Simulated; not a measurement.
# ScS3K, r2SCAN: a self-consistent calculation at fixed positions

Program: an electronic-structure code (development build), plane waves with its own PAW datasets. The cell is a known structure type with other elements put in, at an estimated volume. It was generated, and needn't be a real material.

## Input

Lengths are in Å, energies in eV and positions fractional. Keys for the starting density, mixing and convergence are left out.

```yaml
crystal:
  lattice:
    - [4.681364, 0.0, 0.0]
    - [0.0, 4.681364, 0.0]
    - [0.0, 0.0, 4.681364]
  atoms:
    - { symbol: Sc, position: [0.5, 0.5, 0.5] }
    - { symbol: S, position: [0.5, 0.5, 0.0] }
    - { symbol: S, position: [0.0, 0.5, 0.5] }
    - { symbol: S, position: [0.5, 0.0, 0.5] }
    - { symbol: K, position: [0.0, 0.0, 0.0] }
kpoints:
  mp_grid: { grid: [4, 4, 4], shift: [0.5, 0.5, 0.5] }
magnetization:
  spin_polarized: false
scf:
  occupations: { method: fermi_dirac }
  lower_state_search: "off"
hamiltonian:
  pseudopotentials: { kind: paw }
  xc: r2scan
basis:
  ecutwfc: 500
```

## Result

- Free energy: -6405.7679 eV per cell, -1281.1536 eV per atom (its zero depends on the PAW datasets)
- Energy extrapolated to zero smearing: -6405.7246 eV per cell
- Valence electrons: 38
- k-points at the start of the run: 4
- Spin: not polarised

Electrons near each atom are the smooth valence density's integral over a sphere (radii in Å: Sc 1.40, S 1.32, K 1.40). The spheres may overlap, only waves up to 11 Å⁻¹ are summed, and the values aren't ionic charges.

| Atom | Electrons |
|---|---|
| Sc 1 | 10.32 |
| S 2 | 5.36 |
| S 3 | 5.36 |
| S 4 | 5.36 |
| K 5 | 7.85 |

Long-wave Fourier components of the smooth valence density, as its integral over the cell times exp(-iG·r), in electrons:

| h k l | d, Å | Re | Im |
|---|---|---|---|
| 0 0 1 | 4.681 | -5.97 | 0.00 |
| 0 1 0 | 4.681 | -5.97 | 0.00 |
| 1 0 0 | 4.681 | -5.97 | 0.00 |
| 0 1 1 | 3.310 | 9.26 | 0.00 |
| 0 1 -1 | 3.310 | 9.26 | 0.00 |
| 1 0 1 | 3.310 | 9.26 | 0.00 |
| 1 0 -1 | 3.310 | 9.26 | 0.00 |
| 1 1 0 | 3.310 | 9.26 | 0.00 |
| 1 -1 0 | 3.310 | 9.26 | 0.00 |
| 1 1 1 | 2.703 | 5.19 | 0.00 |
| 1 1 -1 | 2.703 | 5.19 | 0.00 |
| 1 -1 1 | 2.703 | 5.19 | 0.00 |
| 1 -1 -1 | 2.703 | 5.19 | 0.00 |
| 0 0 2 | 2.341 | 13.2 | 0.00 |

This state isn't known to be the ground state.
